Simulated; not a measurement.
# Au5Br3GdSi2, RPBE: a self-consistent calculation at fixed positions

Program: an electronic-structure code (development build), plane waves with its own PAW datasets. The cell is a stack of two films. It was generated, and needn't be a real material.

## Input

Lengths are in Å, energies in eV and positions fractional. Keys for the starting density, mixing and convergence are left out.

```yaml
crystal:
  lattice:
    - [4.250722, -0.004237, 0.010246]
    - [1.061398, -3.961433, -0.00297]
    - [0.038272, 0.022087, 15.948033]
  atoms:
    - { symbol: Au, position: [0.826844, 0.946752, 0.054043] }
    - { symbol: Au, position: [0.167255, 0.202656, 0.238555] }
    - { symbol: Au, position: [0.503326, 0.58577, 0.452181] }
    - { symbol: Br, position: [0.527974, 0.574951, 0.143069] }
    - { symbol: Br, position: [0.810599, 0.94906, 0.357904] }
    - { symbol: Br, position: [0.159797, 0.24093, 0.544882] }
    - { symbol: Gd, position: [0.924782, 0.503551, 0.860897] }
    - { symbol: Si, position: [0.443906, 0.964549, 0.943663] }
    - { symbol: Si, position: [0.444223, 0.037523, 0.792154] }
    - { symbol: Au, position: [0.915275, 0.007615, 0.680772] }
    - { symbol: Au, position: [0.487273, 0.506538, 0.693373] }
kpoints:
  mp_grid: { grid: [5, 5, 2], shift: [0.0, 0.0, 0.5] }
magnetization:
  spin_polarized: false
scf:
  occupations: { method: fermi_dirac }
  lower_state_search: "off"
hamiltonian:
  pseudopotentials: { kind: paw }
  xc: rpbe
basis:
  ecutwfc: 420
```

## Result

- Free energy: -84798.3681 eV per cell, -7708.9426 eV per atom (its zero depends on the PAW datasets)
- Energy extrapolated to zero smearing: -84797.9402 eV per cell
- Valence electrons: 142
- k-points at the start of the run: 25
- Spin: not polarised

Electrons near each atom are the smooth valence density's integral over a sphere (radii in Å: Au 1.40, Br 1.40, Gd 1.40, Si 1.40). The spheres may overlap, only waves up to 11 Å⁻¹ are summed, and the values aren't ionic charges.

| Atom | Electrons |
|---|---|
| Au 1 | 17.76 |
| Au 2 | 17.58 |
| Au 3 | 17.62 |
| Br 4 | 6.02 |
| Br 5 | 6.00 |
| Br 6 | 6.04 |
| Gd 7 | 15.92 |
| Si 8 | 3.30 |
| Si 9 | 3.46 |
| Au 10 | 17.99 |
| Au 11 | 18.03 |

Long-wave Fourier components of the smooth valence density, as its integral over the cell times exp(-iG·r), in electrons:

| h k l | d, Å | Re | Im |
|---|---|---|---|
| 0 0 1 | 15.948 | -3.94 | 13.8 |
| 0 0 2 | 7.974 | -14.6 | -11.9 |
| 0 0 3 | 5.316 | 7.75 | -15.5 |
| 1 0 0 | 4.105 | 4.94 | 12.4 |
| 0 0 4 | 3.987 | 5.09 | 23.6 |
| 1 0 1 | 3.980 | 6.95 | 14.2 |
| 1 0 -1 | 3.970 | 32.1 | 10.6 |
| 0 1 0 | 3.960 | -3.23 | -2.44 |
| 0 1 -1 | 3.846 | 18.4 | 14.0 |
| 0 1 1 | 3.841 | 6.35 | -11.5 |
| 1 0 2 | 3.658 | -8.83 | 13.2 |
| 1 0 -2 | 3.642 | -10.7 | 13.0 |
| 0 1 -2 | 3.551 | 5.01 | 38.3 |
| 0 1 2 | 3.543 | -4.80 | -1.34 |

This state isn't known to be the ground state.
